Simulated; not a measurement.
# Cu2Cr2O8, a composed functional: a self-consistent calculation at fixed positions

Program: an electronic-structure code (development build), plane waves with its own PAW datasets. The cell is a known structure type with other elements put in, at an estimated volume. It was generated, and needn't be a real material.

## Input

Lengths are in Å, energies in eV and positions fractional. Keys for the starting density, mixing and convergence are left out.

```yaml
crystal:
  lattice:
    - [2.70307385, 4.15268035, 0.0]
    - [2.70307385, -4.15268035, 0.0]
    - [0.0, 0.0, -6.59439739]
  atoms:
    - { symbol: Cu, position: [0.0, 0.0, 0.0] }
    - { symbol: Cu, position: [0.0, 0.0, 0.5] }
    - { symbol: Cr, position: [0.355, 0.645, 0.75] }
    - { symbol: Cr, position: [0.645, 0.355, 0.25] }
    - { symbol: O, position: [0.24, 0.76, 0.97] }
    - { symbol: O, position: [0.76, 0.24, 0.47] }
    - { symbol: O, position: [0.76, 0.24, 0.03] }
    - { symbol: O, position: [0.24, 0.76, 0.53] }
    - { symbol: O, position: [0.24, 0.28, 0.75] }
    - { symbol: O, position: [0.76, 0.72, 0.25] }
    - { symbol: O, position: [0.28, 0.24, 0.25] }
    - { symbol: O, position: [0.72, 0.76, 0.75] }
kpoints:
  mp_grid: { grid: [4, 4, 3], shift: [0.5, 0.5, 0.0] }
magnetization:
  spin_polarized: false
scf:
  occupations: { method: fermi_dirac }
  lower_state_search: "off"
hamiltonian:
  pseudopotentials: { kind: paw }
  xc:
    exchange: { pbe: { weight: 1.0, kappa: 0.616, mu: 0.1472 } }
    correlation: pbe
basis:
  ecutwfc: 420
```

## Result

- Free energy: -24372.9707 eV per cell, -2031.0809 eV per atom (its zero depends on the PAW datasets)
- Energy extrapolated to zero smearing: -24372.8459 eV per cell
- Valence electrons: 114
- k-points at the start of the run: 12
- Spin: not polarised

Electrons near each atom are the smooth valence density's integral over a sphere (radii in Å: Cu 1.40, Cr 1.40, O 0.95). The spheres may overlap, only waves up to 11 Å⁻¹ are summed, and the values aren't ionic charges.

| Atom | Electrons |
|---|---|
| Cu 1 | 18.55 |
| Cu 2 | 18.55 |
| Cr 3 | 16.01 |
| Cr 4 | 16.01 |
| O 5 | 5.56 |
| O 6 | 5.56 |
| O 7 | 5.56 |
| O 8 | 5.56 |
| O 9 | 5.66 |
| O 10 | 5.66 |
| O 11 | 5.66 |
| O 12 | 5.66 |

Long-wave Fourier components of the smooth valence density, as its integral over the cell times exp(-iG·r), in electrons:

| h k l | d, Å | Re | Im |
|---|---|---|---|
| 0 1 0 | 4.531 | 19.2 | 0.00 |
| 1 0 0 | 4.531 | 19.2 | 0.00 |
| 1 -1 0 | 4.153 | 26.3 | 0.00 |
| 0 1 1 | 3.734 | -20.1 | 0.00 |
| 0 1 -1 | 3.734 | 20.1 | 0.00 |
| 1 0 1 | 3.734 | 20.1 | 0.00 |
| 1 0 -1 | 3.734 | -20.1 | 0.00 |
| 1 -1 1 | 3.514 | -23.7 | 0.00 |
| 1 -1 -1 | 3.514 | 23.7 | 0.00 |
| 0 0 2 | 3.297 | 9.14 | 0.00 |
| 1 1 0 | 2.703 | 44.5 | 0.00 |
| 0 1 2 | 2.666 | 39.6 | 0.00 |
| 0 1 -2 | 2.666 | 39.6 | 0.00 |
| 1 0 2 | 2.666 | 39.6 | 0.00 |

This state isn't known to be the ground state.
